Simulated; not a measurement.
# LuAl4Si2, a composed functional: a self-consistent calculation at fixed positions

Program: an electronic-structure code (development build), plane waves with its own PAW datasets. The cell is a crystal's, with a point defect. It was generated, and needn't be a real material.

## Input

Lengths are in Å, energies in eV and positions fractional. Keys for the starting density, mixing and convergence are left out.

```yaml
crystal:
  lattice:
    - [4.083595, 0.001679, -0.002395]
    - [0.001679, 4.083888, 0.001959]
    - [-0.004753, 0.003889, 8.107732]
  atoms:
    - { symbol: Lu, position: [0.019118, 0.99654, 0.503165] }
    - { symbol: Al, position: [0.052731, 0.511492, 0.165914] }
    - { symbol: Al, position: [0.513741, 0.963927, 0.185155] }
    - { symbol: Al, position: [0.970146, 0.515445, 0.852946] }
    - { symbol: Al, position: [0.466266, 0.984068, 0.828164] }
    - { symbol: Si, position: [0.513514, 0.498673, 0.374755] }
    - { symbol: Si, position: [0.51556, 0.47329, 0.642941] }
kpoints:
  mp_grid: { grid: [5, 5, 3], shift: [0.5, 0.5, 0.0] }
magnetization:
  spin_polarized: false
scf:
  occupations: { method: fermi_dirac, width: 0.122 }
  lower_state_search: "off"
hamiltonian:
  pseudopotentials: { kind: paw }
  xc: { exchange: { pbe: 0.17, rpw86: 0.83 }, correlation: lyp }
basis:
  ecutwfc: 420
```

## Result

- Free energy: -18260.3998 eV per cell, -2608.6285 eV per atom (its zero depends on the PAW datasets)
- Energy extrapolated to zero smearing: -18260.3255 eV per cell
- Valence electrons: 45
- k-points at the start of the run: 38
- Spin: not polarised

Electrons near each atom are the smooth valence density's integral over a sphere (radii in Å: Lu 1.40, Al 1.40, Si 1.40). The spheres may overlap, only waves up to 11 Å⁻¹ are summed, and the values aren't ionic charges.

| Atom | Electrons |
|---|---|
| Lu 1 | 22.86 |
| Al 2 | 2.12 |
| Al 3 | 2.14 |
| Al 4 | 2.10 |
| Al 5 | 2.12 |
| Si 6 | 3.72 |
| Si 7 | 3.71 |

Long-wave Fourier components of the smooth valence density, as its integral over the cell times exp(-iG·r), in electrons:

| h k l | d, Å | Re | Im |
|---|---|---|---|
| 0 0 1 | 8.108 | -23.1 | 0.47 |
| 0 1 0 | 4.084 | 15.8 | 0.73 |
| 1 0 0 | 4.084 | 15.5 | -2.36 |
| 0 0 2 | 4.054 | 16.9 | -0.50 |
| 1 0 -1 | 3.649 | -16.1 | 1.68 |
| 0 1 1 | 3.649 | -16.5 | 0.36 |
| 0 1 -1 | 3.646 | -17.2 | -0.27 |
| 1 0 1 | 3.645 | -16.4 | 2.20 |
| 1 1 0 | 2.889 | 17.0 | -1.74 |
| 1 -1 0 | 2.886 | 16.8 | -2.66 |
| 1 0 -2 | 2.879 | 17.2 | -1.27 |
| 0 1 2 | 2.878 | 16.5 | -0.43 |
| 0 1 -2 | 2.876 | 16.8 | 0.92 |
| 1 0 2 | 2.875 | 16.8 | -2.60 |

This state isn't known to be the ground state.
